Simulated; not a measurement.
# N4S4Sr2C4, r2SCAN: a self-consistent calculation at fixed positions

Program: an electronic-structure code (development build), plane waves with its own PAW datasets. The cell is strained, with displaced atoms. It was generated, and needn't be a real material.

## Input

Lengths are in Å, energies in eV and positions fractional. Keys for the starting density, mixing and convergence are left out.

```yaml
crystal:
  lattice:
    - [4.87555, 3.370988, 0.042509]
    - [4.988265, -3.538555, -0.014416]
    - [0.161327, -0.073501, -7.831038]
  atoms:
    - { symbol: "N", position: [0.732691, 0.146372, 0.446178] }
    - { symbol: "N", position: [0.861041, 0.262444, 0.045937] }
    - { symbol: "N", position: [0.279413, 0.843954, 0.555242] }
    - { symbol: "N", position: [0.163311, 0.721127, 0.937445] }
    - { symbol: S, position: [0.249269, 0.331396, 0.33798] }
    - { symbol: S, position: [0.634724, 0.725148, 0.1697] }
    - { symbol: S, position: [0.754569, 0.663375, 0.677135] }
    - { symbol: S, position: [0.355969, 0.265688, 0.831795] }
    - { symbol: Sr, position: [0.079509, 0.891193, 0.25359] }
    - { symbol: Sr, position: [0.905828, 0.112707, 0.751673] }
    - { symbol: C, position: [0.516226, 0.25622, 0.388013] }
    - { symbol: C, position: [0.742428, 0.496015, 0.112305] }
    - { symbol: C, position: [0.478956, 0.750484, 0.600198] }
    - { symbol: C, position: [0.247478, 0.520984, 0.885731] }
kpoints:
  mp_grid: { grid: [3, 3, 3], shift: [0.0, 0.5, 0.5] }
magnetization:
  spin_polarized: false
scf:
  occupations: { method: fermi_dirac }
  lower_state_search: "off"
hamiltonian:
  pseudopotentials: { kind: paw }
  xc: r2scan
basis:
  ecutwfc: 500
```

## Result

- Free energy: -13282.9302 eV per cell, -948.7807 eV per atom (its zero depends on the PAW datasets)
- Energy extrapolated to zero smearing: -13282.9302 eV per cell
- Valence electrons: 80
- k-points at the start of the run: 14
- Spin: not polarised

Electrons near each atom are the smooth valence density's integral over a sphere (radii in Å: N 1.02, S 1.32, Sr 1.40, C 1.06). The spheres may overlap, only waves up to 11 Å⁻¹ are summed, and the values aren't ionic charges.

| Atom | Electrons |
|---|---|
| N 1 | 5.09 |
| N 2 | 4.82 |
| N 3 | 5.36 |
| N 4 | 5.23 |
| S 5 | 5.84 |
| S 6 | 6.13 |
| S 7 | 5.65 |
| S 8 | 5.87 |
| Sr 9 | 7.98 |
| Sr 10 | 8.00 |
| C 11 | 4.54 |
| C 12 | 4.42 |
| C 13 | 4.80 |
| C 14 | 4.78 |

Long-wave Fourier components of the smooth valence density, as the integral over the cell of the density times exp(-iG·r), in electrons:

| h k l | d, Å | Re | Im |
|---|---|---|---|
| 0 0 1 | 7.831 | -0.25 | 0.66 |
| 0 1 0 | 5.746 | 2.95 | 0.03 |
| 1 0 0 | 5.571 | 4.28 | 0.02 |
| 1 1 0 | 4.929 | 14.5 | -0.12 |
| 0 1 1 | 4.688 | -8.63 | -0.45 |
| 0 1 -1 | 4.579 | -9.02 | 0.11 |
| 1 0 -1 | 4.548 | 6.87 | -0.04 |
| 1 0 1 | 4.530 | 8.64 | 0.31 |
| 1 1 1 | 4.205 | 0.69 | -0.47 |
| 1 1 -1 | 4.139 | 0.44 | -0.43 |
| 0 0 2 | 3.915 | -4.85 | 1.49 |
| 1 -1 0 | 3.453 | 0.40 | 1.25 |
| 0 1 2 | 3.273 | 8.87 | -0.29 |
| 1 0 -2 | 3.210 | -17.2 | -1.28 |

This state isn't known to be the ground state.
